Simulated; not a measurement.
# F12Cd2Ti2, a composed functional +U: a self-consistent calculation at fixed positions

Program: an electronic-structure code (development build), plane waves with its own PAW datasets. The cell is strained, with displaced atoms. It was generated, and needn't be a real material.

## Input

Lengths are in Å, energies in eV and positions fractional. Keys for the starting density, mixing and convergence are left out.

```yaml
crystal:
  lattice:
    - [8.224603, 4.739198, -0.013134]
    - [-2.742686, 4.741194, -0.004269]
    - [-2.746022, 1.574122, 4.85106]
  atoms:
    - { symbol: F, position: [0.205967, 0.734967, 0.243824] }
    - { symbol: F, position: [0.698196, 0.284748, 0.23211] }
    - { symbol: F, position: [0.010763, 0.197132, 0.180034] }
    - { symbol: F, position: [0.502264, 0.704601, 0.192021] }
    - { symbol: F, position: [0.387187, 0.223429, 0.199944] }
    - { symbol: F, position: [0.885326, 0.695204, 0.209428] }
    - { symbol: F, position: [0.303452, 0.733838, 0.805774] }
    - { symbol: F, position: [0.814657, 0.23578, 0.806461] }
    - { symbol: F, position: [0.476443, 0.315723, 0.783833] }
    - { symbol: F, position: [0.980402, 0.822439, 0.794672] }
    - { symbol: F, position: [0.112951, 0.280596, 0.772836] }
    - { symbol: F, position: [0.617315, 0.811046, 0.792292] }
    - { symbol: Cd, position: [0.999121, 0.002259, 0.993648] }
    - { symbol: Cd, position: [0.510343, 0.48546, 0.996976] }
    - { symbol: Ti, position: [0.26746, 0.251977, 0.523974] }
    - { symbol: Ti, position: [0.740988, 0.75743, 0.500589] }
kpoints:
  mp_grid: { grid: [2, 4, 4], shift: [0.0, 0.5, 0.5] }
magnetization:
  spin_polarized: true
scf:
  occupations: { method: fermi_dirac }
hamiltonian:
  pseudopotentials: { kind: paw }
  xc:
    exchange: { pbe: { weight: 1.0, kappa: 0.971, mu: 0.2138 } }
    correlation: pbe
  hubbard:
    projectors: all-electron-ortho-atomic
    sites: [{ species: Ti, l: d, u_eff: 6.04 }]
basis:
  ecutwfc: 420
```

## Result

- Free energy: -31192.7546 eV per cell, -1949.5472 eV per atom (its zero depends on the PAW datasets)
- Energy extrapolated to zero smearing: -31192.6358 eV per cell
- Valence electrons: 148
- k-points at the start of the run: 16
- Spin: collinear
- Total spin moment of the cell: about 0.8 μB

Electrons near each atom are the smooth valence density's integral over a sphere (radii in Å: F 0.96, Cd 1.40, Ti 1.40). The spheres may overlap, only waves up to 11 Å⁻¹ are summed, and the values aren't ionic charges. The spin moments are the program's own, from other spheres that don't overlap.

| Atom | Electrons | Spin moment, μB |
|---|---|---|
| F 1 | 6.64 | -0.08 |
| F 2 | 6.71 | -0.19 |
| F 3 | 6.70 | -0.12 |
| F 4 | 6.64 | -0.23 |
| F 5 | 6.67 | -0.14 |
| F 6 | 6.63 | -0.15 |
| F 7 | 6.63 | -0.16 |
| F 8 | 6.72 | -0.12 |
| F 9 | 6.76 | -0.10 |
| F 10 | 6.73 | -0.11 |
| F 11 | 6.67 | -0.07 |
| F 12 | 6.64 | -0.18 |
| Cd 13 | 19.96 | -0.22 |
| Cd 14 | 19.75 | -0.33 |
| Ti 15 | 9.84 | 0.90 |
| Ti 16 | 10.09 | 1.54 |

Long-wave Fourier components of the smooth valence density, as the integral over the cell of the density times exp(-iG·r), in electrons:

| h k l | d, Å | Re | Im |
|---|---|---|---|
| 1 0 0 | 9.017 | -1.56 | 0.90 |
| 1 0 -1 | 4.968 | 0.22 | 0.17 |
| 0 0 1 | 4.851 | 34.9 | 2.48 |
| 0 1 0 | 4.773 | -1.17 | -2.02 |
| 0 1 1 | 4.766 | 2.61 | 2.11 |
| 1 -1 -1 | 4.514 | 26.5 | -5.30 |
| 1 1 0 | 4.511 | 25.1 | 1.15 |
| 2 0 0 | 4.509 | 23.2 | 2.71 |
| 2 0 -1 | 3.980 | 46.8 | -0.27 |
| 1 -1 0 | 3.976 | 46.2 | 0.56 |
| 1 1 1 | 3.967 | 46.0 | -3.70 |
| 1 0 1 | 3.805 | 2.50 | 2.37 |
| 2 -1 -1 | 3.563 | 1.80 | 4.90 |
| 2 1 0 | 3.558 | 4.26 | -2.56 |

This state isn't known to be the ground state.
